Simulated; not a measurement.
# Zn2P2Hf, a composed functional: a self-consistent calculation at fixed positions

Program: an electronic-structure code (development build), plane waves with its own PAW datasets. The cell is a known structure type with other elements put in, then strained and with its atoms displaced. It was generated, and needn't be a real material.

## Input

Lengths are in Å, energies in eV and positions fractional. Keys for the starting density, mixing and convergence are left out.

```yaml
crystal:
  lattice:
    - [1.983935, 3.367807, 0.001288]
    - [-1.983123, 3.367339, 0.06524]
    - [-0.108264, 0.065025, 6.8942]
  atoms:
    - { symbol: Zn, position: [0.345676, 0.34508, 0.626753] }
    - { symbol: Zn, position: [0.563337, 0.665716, 0.347144] }
    - { symbol: P, position: [0.378465, 0.30642, 0.214882] }
    - { symbol: P, position: [0.59167, 0.758932, 0.747928] }
    - { symbol: Hf, position: [0.034442, 0.914604, 0.97669] }
kpoints:
  mp_grid: { grid: [5, 5, 3], shift: [0.5, 0.5, 0.0] }
magnetization:
  spin_polarized: false
scf:
  occupations: { method: cold, width: 0.0171 }
  lower_state_search: "off"
hamiltonian:
  pseudopotentials: { kind: paw }
  xc:
    exchange: { pbe: { weight: 1.0, kappa: 0.612, mu: 0.2713 } }
    correlation: lyp
basis:
  ecutwfc: 420
```

## Result

- Free energy: -23969.3233 eV per cell, -4793.8647 eV per atom (its zero depends on the PAW datasets)
- Energy extrapolated to zero smearing: -23969.3232 eV per cell
- Valence electrons: 60
- k-points at the start of the run: 38
- Spin: not polarised

Electrons near each atom are the smooth valence density's integral over a sphere (radii in Å: Zn 1.40, P 1.39, Hf 1.40). The spheres may overlap, only waves up to 11 Å⁻¹ are summed, and the values aren't ionic charges.

| Atom | Electrons |
|---|---|
| Zn 1 | 11.50 |
| Zn 2 | 11.53 |
| P 3 | 4.86 |
| P 4 | 4.89 |
| Hf 5 | 23.96 |

Long-wave Fourier components of the smooth valence density, as its integral over the cell times exp(-iG·r), in electrons:

| h k l | d, Å | Re | Im |
|---|---|---|---|
| 0 0 1 | 6.891 | 10.3 | 2.41 |
| 0 0 2 | 3.445 | 10.2 | 3.82 |
| 1 0 0 | 3.418 | 1.21 | -8.36 |
| 0 1 0 | 3.416 | 5.83 | 10.1 |
| 1 1 0 | 3.367 | 13.3 | 5.64 |
| 0 1 1 | 3.107 | 26.8 | 12.5 |
| 1 0 -1 | 3.084 | 18.7 | -6.32 |
| 1 1 1 | 3.049 | 7.69 | 4.04 |
| 1 0 1 | 3.041 | 30.4 | 4.16 |
| 0 1 -1 | 3.016 | 14.4 | 6.11 |
| 1 1 -1 | 3.002 | 27.7 | 6.27 |
| 0 1 2 | 2.472 | -0.96 | 9.65 |
| 1 0 -2 | 2.448 | 26.1 | -6.06 |
| 1 1 2 | 2.432 | 26.9 | 14.6 |

This state isn't known to be the ground state.
